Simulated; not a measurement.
# Eu2C4, PBE: a self-consistent calculation at fixed positions

Program: an electronic-structure code (development build), plane waves with its own PAW datasets. The cell matches entry 4324731 of the Crystallography Open Database, at 1.022 times its volume per atom.

## Input

Lengths are in Å, energies in eV and positions fractional. Keys for the starting density, mixing and convergence are left out.

```yaml
crystal:
  lattice:
    - [0.0, 0.0, 6.67672165]
    - [-4.18094019, 4.18094019, 0.0]
    - [2.09047009, 2.09047009, -3.33836082]
  atoms:
    - { symbol: Eu, position: [0.0, 0.0, 0.0] }
    - { symbol: Eu, position: [0.5, 0.5, 0.0] }
    - { symbol: C, position: [0.412, 0.0, 0.0] }
    - { symbol: C, position: [0.912, 0.5, 0.0] }
    - { symbol: C, position: [0.088, 0.5, 0.0] }
    - { symbol: C, position: [0.588, 0.0, 0.0] }
kpoints:
  mp_grid: { grid: [4, 3, 6], shift: [0.0, 0.5, 0.0] }
magnetization:
  spin_polarized: true
scf:
  occupations: { method: cold, width: 0.0364 }
hamiltonian:
  pseudopotentials: { kind: paw }
  xc: pbe
basis:
  ecutwfc: 420
```

## Result

- Free energy: -18535.8322 eV per cell, -3089.3054 eV per atom (its zero depends on the PAW datasets)
- Energy extrapolated to zero smearing: -18535.8349 eV per cell
- Valence electrons: 50
- k-points at the start of the run: 28
- Spin: collinear
- Total spin moment of the cell: about 13.9 μB

Electrons near each atom are the smooth valence density's integral over a sphere (radii in Å: Eu 1.40, C 1.06). The spheres may overlap, only waves up to 11 Å⁻¹ are summed, and the values aren't ionic charges. The spin moments are the program's own, from other spheres that don't overlap.

| Atom | Electrons | Spin moment, μB |
|---|---|---|
| Eu 1 | 14.70 | 6.68 |
| Eu 2 | 14.70 | 6.68 |
| C 3 | 4.42 | -0.01 |
| C 4 | 4.42 | -0.01 |
| C 5 | 4.42 | -0.01 |
| C 6 | 4.42 | -0.01 |

Long-wave Fourier components of the smooth valence density, as its integral over the cell times exp(-iG·r), in electrons:

| h k l | d, Å | Re | Im |
|---|---|---|---|
| 1 -1 0 | 3.543 | 12.6 | 0.00 |
| 1 1 0 | 3.543 | 12.6 | 0.00 |
| 1 1 -1 | 3.543 | 12.6 | 0.00 |
| 1 -1 -1 | 3.543 | 12.6 | 0.00 |
| 2 0 -1 | 3.338 | 25.5 | 0.00 |
| 0 2 0 | 2.956 | 29.0 | 0.00 |
| 0 0 1 | 2.956 | 29.0 | 0.00 |
| 2 -2 -1 | 2.213 | 16.7 | 0.00 |
| 2 2 -1 | 2.213 | 16.7 | 0.00 |
| 2 0 0 | 2.213 | 16.7 | 0.00 |
| 2 0 -2 | 2.213 | 16.7 | 0.00 |
| 0 2 1 | 2.091 | 18.5 | 0.00 |
| 0 2 -1 | 2.091 | 18.5 | 0.00 |
| 3 1 -1 | 1.965 | 11.9 | 0.00 |

This state isn't known to be the ground state.
